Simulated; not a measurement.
# P6Zn6Pr2, PBE: a self-consistent calculation at fixed positions

Program: an electronic-structure code (development build), plane waves with its own PAW datasets. The cell matches entry 1521672 of the Crystallography Open Database, at 1.030 times its volume per atom.

## Input

Lengths are in Å, energies in eV and positions fractional. Keys for the starting density, mixing and convergence are left out.

```yaml
crystal:
  lattice:
    - [2.038997, 3.531646, 0.0]
    - [-2.038997, 3.531646, 0.0]
    - [0.0, 0.0, 20.139515]
  atoms:
    - { symbol: P, position: [0.3333, 0.3334, 0.587] }
    - { symbol: P, position: [0.6666, 0.6667, 0.087] }
    - { symbol: P, position: [0.3333, 0.3334, 0.913] }
    - { symbol: P, position: [0.6667, 0.6667, 0.413] }
    - { symbol: Zn, position: [0.3333, 0.3334, 0.1312] }
    - { symbol: Zn, position: [0.6666, 0.6667, 0.6312] }
    - { symbol: Zn, position: [0.3333, 0.3334, 0.3688] }
    - { symbol: Zn, position: [0.6667, 0.6667, 0.8688] }
    - { symbol: Zn, position: [0.3333, 0.3334, 0.75] }
    - { symbol: Zn, position: [0.6666, 0.6667, 0.25] }
    - { symbol: P, position: [0.3333, 0.3334, 0.25] }
    - { symbol: P, position: [0.6666, 0.6667, 0.75] }
    - { symbol: Pr, position: [0.0, 0.0, 0.0] }
    - { symbol: Pr, position: [0.0, 0.0, 0.5] }
kpoints:
  mp_grid: { grid: [5, 5, 1], shift: [0.0, 0.0, 0.0] }
magnetization:
  spin_polarized: false
scf:
  occupations: { method: fermi_dirac }
  lower_state_search: "off"
hamiltonian:
  pseudopotentials: { kind: paw }
  xc: pbe
basis:
  ecutwfc: 420
```

## Result

- Free energy: -38324.9219 eV per cell, -2737.4944 eV per atom (its zero depends on the PAW datasets)
- Energy extrapolated to zero smearing: -38324.4563 eV per cell
- Valence electrons: 128
- k-points at the start of the run: 13
- Spin: not polarised

Electrons near each atom are the smooth valence density's integral over a sphere (radii in Å: P 1.39, Zn 1.40, Pr 1.40). The spheres may overlap, only waves up to 11 Å⁻¹ are summed, and the values aren't ionic charges.

| Atom | Electrons |
|---|---|
| P 1 | 4.58 |
| P 2 | 4.58 |
| P 3 | 4.58 |
| P 4 | 4.58 |
| Zn 5 | 11.24 |
| Zn 6 | 11.24 |
| Zn 7 | 11.24 |
| Zn 8 | 11.24 |
| Zn 9 | 11.32 |
| Zn 10 | 11.32 |
| P 11 | 4.69 |
| P 12 | 4.69 |
| Pr 13 | 10.44 |
| Pr 14 | 10.44 |

Long-wave Fourier components of the smooth valence density, as its integral over the cell times exp(-iG·r), in electrons:

| h k l | d, Å | Re | Im |
|---|---|---|---|
| 0 0 2 | 10.070 | -3.67 | 0.00 |
| 0 0 4 | 5.035 | -2.55 | 0.00 |
| 0 1 0 | 3.532 | -21.0 | 0.01 |
| 1 0 0 | 3.532 | -21.0 | -0.01 |
| 1 1 0 | 3.532 | -21.0 | 0.00 |
| 0 1 1 | 3.479 | -7.17 | 0.00 |
| 0 1 -1 | 3.479 | 7.17 | 0.00 |
| 1 0 1 | 3.479 | -7.17 | 0.00 |
| 1 0 -1 | 3.479 | 7.17 | 0.00 |
| 1 1 1 | 3.479 | 7.17 | 0.00 |
| 1 1 -1 | 3.479 | -7.17 | 0.00 |
| 0 0 6 | 3.357 | -10.1 | 0.00 |
| 0 1 2 | 3.333 | 23.1 | 0.00 |
| 0 1 -2 | 3.333 | 23.1 | 0.00 |

This state isn't known to be the ground state.
